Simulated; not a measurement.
# RbScS2, r2SCAN: a self-consistent calculation at fixed positions

Program: an electronic-structure code (development build), plane waves with its own PAW datasets. The cell matches entry 2020008 of the Crystallography Open Database, at 1.009 times its volume per atom.

## Input

Lengths are in Å, energies in eV and positions fractional. Keys for the starting density, mixing and convergence are left out.

```yaml
crystal:
  lattice:
    - [1.920525, 3.326446, 0.0]
    - [-1.920525, 3.326446, 0.0]
    - [0.0, -2.217628, 7.573987]
  atoms:
    - { symbol: Rb, position: [0.0, 0.0, 0.0] }
    - { symbol: Sc, position: [0.5, 0.5, 0.5] }
    - { symbol: S, position: [0.22811, 0.22811, 0.68433] }
    - { symbol: S, position: [0.77189, 0.77189, 0.31567] }
kpoints:
  mp_grid: { grid: [6, 6, 3], shift: [0.0, 0.0, 0.5] }
magnetization:
  spin_polarized: false
scf:
  occupations: { method: methfessel_paxton, width: 0.0249 }
  lower_state_search: "off"
hamiltonian:
  pseudopotentials: { kind: paw }
  xc: r2scan
basis:
  ecutwfc: 500
```

## Result

- Free energy: -7238.2129 eV per cell, -1809.5532 eV per atom (its zero depends on the PAW datasets)
- Energy extrapolated to zero smearing: -7238.2129 eV per cell
- Valence electrons: 32
- k-points at the start of the run: 34
- Spin: not polarised

Electrons near each atom are the smooth valence density's integral over a sphere (radii in Å: Rb 1.40, Sc 1.40, S 1.32). The spheres may overlap, only waves up to 11 Å⁻¹ are summed, and the values aren't ionic charges.

| Atom | Electrons |
|---|---|
| Rb 1 | 7.50 |
| Sc 2 | 9.44 |
| S 3 | 5.42 |
| S 4 | 5.42 |

Long-wave Fourier components of the smooth valence density, as its integral over the cell times exp(-iG·r), in electrons:

| h k l | d, Å | Re | Im |
|---|---|---|---|
| 0 0 1 | 7.574 | -6.42 | 0.00 |
| 0 0 2 | 3.787 | 7.55 | 0.00 |
| 0 1 0 | 3.291 | -1.14 | 0.00 |
| 1 1 -1 | 3.291 | -1.14 | 0.00 |
| 1 0 0 | 3.291 | -1.14 | 0.00 |
| 0 1 -1 | 3.192 | 5.30 | 0.00 |
| 1 1 0 | 3.192 | 5.30 | 0.00 |
| 1 0 -1 | 3.192 | 5.30 | 0.00 |
| 1 1 -2 | 2.870 | 14.2 | 0.00 |
| 0 1 1 | 2.870 | 14.2 | 0.00 |
| 1 0 1 | 2.870 | 14.2 | 0.00 |
| 0 1 -2 | 2.684 | 0.63 | 0.00 |
| 1 1 1 | 2.684 | 0.63 | 0.00 |
| 1 0 -2 | 2.684 | 0.63 | 0.00 |

This state isn't known to be the ground state.
